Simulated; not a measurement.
# Ir4Sr2B4, r2SCAN: a self-consistent calculation at fixed positions

Program: an electronic-structure code (development build), plane waves with its own PAW datasets. The cell is a known structure type with other elements put in, at an estimated volume. It was generated, and needn't be a real material.

## Input

Lengths are in Å, energies in eV and positions fractional. Keys for the starting density, mixing and convergence are left out.

```yaml
crystal:
  lattice:
    - [0.0, 4.75853504, 3.03211631]
    - [0.0, -4.75853504, 3.03211631]
    - [5.40303014, 0.0, -3.03211631]
  atoms:
    - { symbol: Ir, position: [0.3699, 0.3699, 0.7398] }
    - { symbol: Ir, position: [0.6301, 0.6301, 0.2602] }
    - { symbol: Ir, position: [0.3801, 0.8801, 0.7602] }
    - { symbol: Ir, position: [0.1199, 0.6199, 0.2398] }
    - { symbol: Sr, position: [0.0, 0.0, 0.0] }
    - { symbol: Sr, position: [0.75, 0.25, 0.5] }
    - { symbol: B, position: [0.328, 0.672, 0.0] }
    - { symbol: B, position: [0.672, 0.328, 0.0] }
    - { symbol: B, position: [0.422, 0.578, 0.5] }
    - { symbol: B, position: [0.078, 0.922, 0.5] }
kpoints:
  mp_grid: { grid: [4, 4, 4], shift: [0.0, 0.0, 0.0] }
magnetization:
  spin_polarized: false
scf:
  occupations: { method: fermi_dirac }
  lower_state_search: "off"
hamiltonian:
  pseudopotentials: { kind: paw }
  xc: r2scan
basis:
  ecutwfc: 500
```

## Result

- Free energy: -55538.6295 eV per cell, -5553.8629 eV per atom (its zero depends on the PAW datasets)
- Energy extrapolated to zero smearing: -55538.6050 eV per cell
- Valence electrons: 100
- k-points at the start of the run: 18
- Spin: not polarised

Electrons near each atom are the smooth valence density's integral over a sphere (radii in Å: Ir 1.40, Sr 1.40, B 1.15). The spheres may overlap, only waves up to 11 Å⁻¹ are summed, and the values aren't ionic charges.

| Atom | Electrons |
|---|---|
| Ir 1 | 16.37 |
| Ir 2 | 16.37 |
| Ir 3 | 16.37 |
| Ir 4 | 16.37 |
| Sr 5 | 8.10 |
| Sr 6 | 8.10 |
| B 7 | 3.08 |
| B 8 | 3.08 |
| B 9 | 3.08 |
| B 10 | 3.08 |

Long-wave Fourier components of the smooth valence density, as its integral over the cell times exp(-iG·r), in electrons:

| h k l | d, Å | Re | Im |
|---|---|---|---|
| 0 1 0 | 4.623 | -13.5 | 13.5 |
| 0 1 -1 | 4.623 | -13.5 | -13.5 |
| 1 0 0 | 4.623 | -13.5 | -13.5 |
| 1 0 -1 | 4.623 | -13.5 | 13.5 |
| 1 -1 1 | 3.571 | 4.12 | 0.00 |
| 1 -1 -1 | 3.571 | 4.12 | 0.00 |
| 0 1 1 | 2.945 | 18.4 | 18.4 |
| 0 1 -2 | 2.945 | 18.4 | -18.4 |
| 1 0 1 | 2.945 | 18.4 | -18.4 |
| 1 0 -2 | 2.945 | 18.4 | 18.4 |
| 1 -2 0 | 2.720 | -5.98 | 5.98 |
| 1 -2 1 | 2.720 | -5.98 | -5.98 |
| 2 -1 0 | 2.720 | -5.98 | 5.98 |
| 2 -1 -1 | 2.720 | -5.98 | -5.98 |

This state isn't known to be the ground state.
